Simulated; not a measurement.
# Ta2O9SrRb3, r2SCAN: a self-consistent calculation at fixed positions

Program: an electronic-structure code (development build), plane waves with its own PAW datasets. The cell is a known structure type with other elements put in, at an estimated volume. It was generated, and needn't be a real material.

## Input

Lengths are in Å, energies in eV and positions fractional. Keys for the starting density, mixing and convergence are left out.

```yaml
crystal:
  lattice:
    - [3.032832, 5.253017, 0.0]
    - [-3.032832, 5.253017, 0.0]
    - [0.0, 0.0, 7.615211]
  atoms:
    - { symbol: Ta, position: [0.3333, 0.3334, 0.1667] }
    - { symbol: Ta, position: [0.6667, 0.6666, 0.8333] }
    - { symbol: O, position: [0.1667, 0.6666, 0.3333] }
    - { symbol: O, position: [0.1667, 0.1667, 0.3333] }
    - { symbol: O, position: [0.6666, 0.1667, 0.3333] }
    - { symbol: O, position: [0.8333, 0.3334, 0.6667] }
    - { symbol: O, position: [0.3334, 0.8333, 0.6667] }
    - { symbol: O, position: [0.8333, 0.8333, 0.6667] }
    - { symbol: Sr, position: [0.0, 0.0, 0.5] }
    - { symbol: Rb, position: [0.0, 0.0, 0.0] }
    - { symbol: O, position: [0.5, 0.5, 0.0] }
    - { symbol: O, position: [0.0, 0.5, 0.0] }
    - { symbol: O, position: [0.5, 0.0, 0.0] }
    - { symbol: Rb, position: [0.3333, 0.3334, 0.6667] }
    - { symbol: Rb, position: [0.6667, 0.6666, 0.3333] }
kpoints:
  mp_grid: { grid: [4, 4, 3], shift: [0.0, 0.0, 0.5] }
magnetization:
  spin_polarized: false
scf:
  occupations: { method: fermi_dirac }
  lower_state_search: "off"
hamiltonian:
  pseudopotentials: { kind: paw }
  xc: r2scan
basis:
  ecutwfc: 500
```

## Result

- Free energy: -38399.9367 eV per cell, -2559.9958 eV per atom (its zero depends on the PAW datasets)
- Energy extrapolated to zero smearing: -38399.7001 eV per cell
- Valence electrons: 117
- k-points at the start of the run: 17
- Spin: not polarised

Electrons near each atom are the smooth valence density's integral over a sphere (radii in Å: Ta 1.40, O 0.95, Sr 1.40, Rb 1.40). The spheres may overlap, only waves up to 11 Å⁻¹ are summed, and the values aren't ionic charges.

| Atom | Electrons |
|---|---|
| Ta 1 | 10.85 |
| Ta 2 | 10.85 |
| O 3 | 5.56 |
| O 4 | 5.56 |
| O 5 | 5.56 |
| O 6 | 5.56 |
| O 7 | 5.56 |
| O 8 | 5.56 |
| Sr 9 | 8.76 |
| Rb 10 | 7.49 |
| O 11 | 5.62 |
| O 12 | 5.62 |
| O 13 | 5.62 |
| Rb 14 | 7.49 |
| Rb 15 | 7.49 |

Long-wave Fourier components of the smooth valence density, as its integral over the cell times exp(-iG·r), in electrons:

| h k l | d, Å | Re | Im |
|---|---|---|---|
| 0 0 1 | 7.615 | 2.55 | 0.00 |
| 0 1 0 | 5.253 | -2.27 | 0.00 |
| 1 1 0 | 5.253 | -2.25 | 0.00 |
| 1 0 0 | 5.253 | -2.25 | 0.00 |
| 0 1 1 | 4.324 | -22.1 | 0.00 |
| 0 1 -1 | 4.324 | 2.05 | 0.00 |
| 1 1 1 | 4.324 | 2.05 | 0.00 |
| 1 1 -1 | 4.324 | -22.1 | 0.00 |
| 1 0 1 | 4.324 | -22.1 | 0.00 |
| 1 0 -1 | 4.324 | 2.05 | 0.00 |
| 0 0 2 | 3.808 | -1.92 | 0.00 |
| 0 1 2 | 3.083 | -1.49 | 0.00 |
| 0 1 -2 | 3.083 | 17.2 | 0.00 |
| 1 1 2 | 3.083 | 17.2 | 0.00 |

This state isn't known to be the ground state.
